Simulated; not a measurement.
# Mn6Ge6Zr, PBE: a self-consistent calculation at fixed positions

Program: an electronic-structure code (development build), plane waves with its own PAW datasets. The cell is a slab in vacuum. It was generated, and needn't be a real material.

## Input

Lengths are in Å, energies in eV and positions fractional. Keys for the starting density, mixing and convergence are left out.

```yaml
crystal:
  lattice:
    - [5.210185, 0.0, 0.0]
    - [2.615027, -4.506621, 0.0]
    - [0.0, 0.0, 15.845748]
  atoms:
    - { symbol: Mn, position: [0.541946, 0.461773, 0.243733] }
    - { symbol: Mn, position: [0.011158, 0.504227, 0.230302] }
    - { symbol: Mn, position: [0.493204, 0.970083, 0.257493] }
    - { symbol: Mn, position: [0.486021, 0.04974, 0.49091] }
    - { symbol: Mn, position: [0.932236, 0.572842, 0.491202] }
    - { symbol: Mn, position: [0.496243, 0.536023, 0.49274] }
    - { symbol: Ge, position: [0.386177, 0.29903, 0.359668] }
    - { symbol: Ge, position: [0.682877, 0.653621, 0.372764] }
    - { symbol: Zr, position: [0.026196, 0.009433, 0.376371] }
    - { symbol: Ge, position: [0.035016, 0.99869, 0.199624] }
    - { symbol: Ge, position: [0.961822, 0.079386, 0.028545] }
    - { symbol: Ge, position: [0.315534, 0.342974, 0.125722] }
    - { symbol: Ge, position: [0.64366, 0.705801, 0.093814] }
kpoints:
  mp_grid: { grid: [4, 4, 1], shift: [0.5, 0.5, 0.0] }
magnetization:
  spin_polarized: false
scf:
  occupations: { method: fermi_dirac }
  lower_state_search: "off"
hamiltonian:
  pseudopotentials: { kind: paw }
  xc: pbe
basis:
  ecutwfc: 420
```

## Result

- Free energy: -53338.8922 eV per cell, -4102.9917 eV per atom (its zero depends on the PAW datasets)
- Energy extrapolated to zero smearing: -53338.5027 eV per cell
- Valence electrons: 186
- k-points at the start of the run: 8
- Spin: not polarised

Electrons near each atom are the smooth valence density's integral over a sphere (radii in Å: Mn 1.40, Ge 1.40, Zr 1.40). The spheres may overlap, only waves up to 11 Å⁻¹ are summed, and the values aren't ionic charges.

| Atom | Electrons |
|---|---|
| Mn 1 | 14.82 |
| Mn 2 | 14.90 |
| Mn 3 | 15.00 |
| Mn 4 | 14.49 |
| Mn 5 | 14.58 |
| Mn 6 | 14.49 |
| Ge 7 | 13.47 |
| Ge 8 | 13.56 |
| Zr 9 | 9.89 |
| Ge 10 | 13.04 |
| Ge 11 | 12.43 |
| Ge 12 | 13.09 |
| Ge 13 | 12.62 |

Long-wave Fourier components of the smooth valence density, as the integral over the cell of the density times exp(-iG·r), in electrons:

| h k l | d, Å | Re | Im |
|---|---|---|---|
| 0 0 1 | 15.846 | -30.3 | -108 |
| 0 0 2 | 7.923 | 4.05 | 0.27 |
| 0 0 3 | 5.282 | -28.0 | -8.09 |
| 1 1 0 | 4.515 | -17.7 | -7.54 |
| 0 1 0 | 4.507 | -13.5 | -1.79 |
| 1 0 0 | 4.506 | -20.3 | 5.95 |
| 1 1 1 | 4.342 | 14.2 | 7.06 |
| 1 1 -1 | 4.342 | 20.6 | -13.9 |
| 0 1 1 | 4.335 | 12.3 | 1.04 |
| 0 1 -1 | 4.335 | 19.6 | -14.7 |
| 1 0 1 | 4.335 | 21.7 | 8.42 |
| 1 0 -1 | 4.335 | 24.8 | -15.1 |
| 0 0 4 | 3.961 | 33.2 | 4.38 |
| 1 1 2 | 3.923 | -0.32 | -4.96 |

This state isn't known to be the ground state. Spin polarisation was switched off, and a magnetic state may lie much lower.
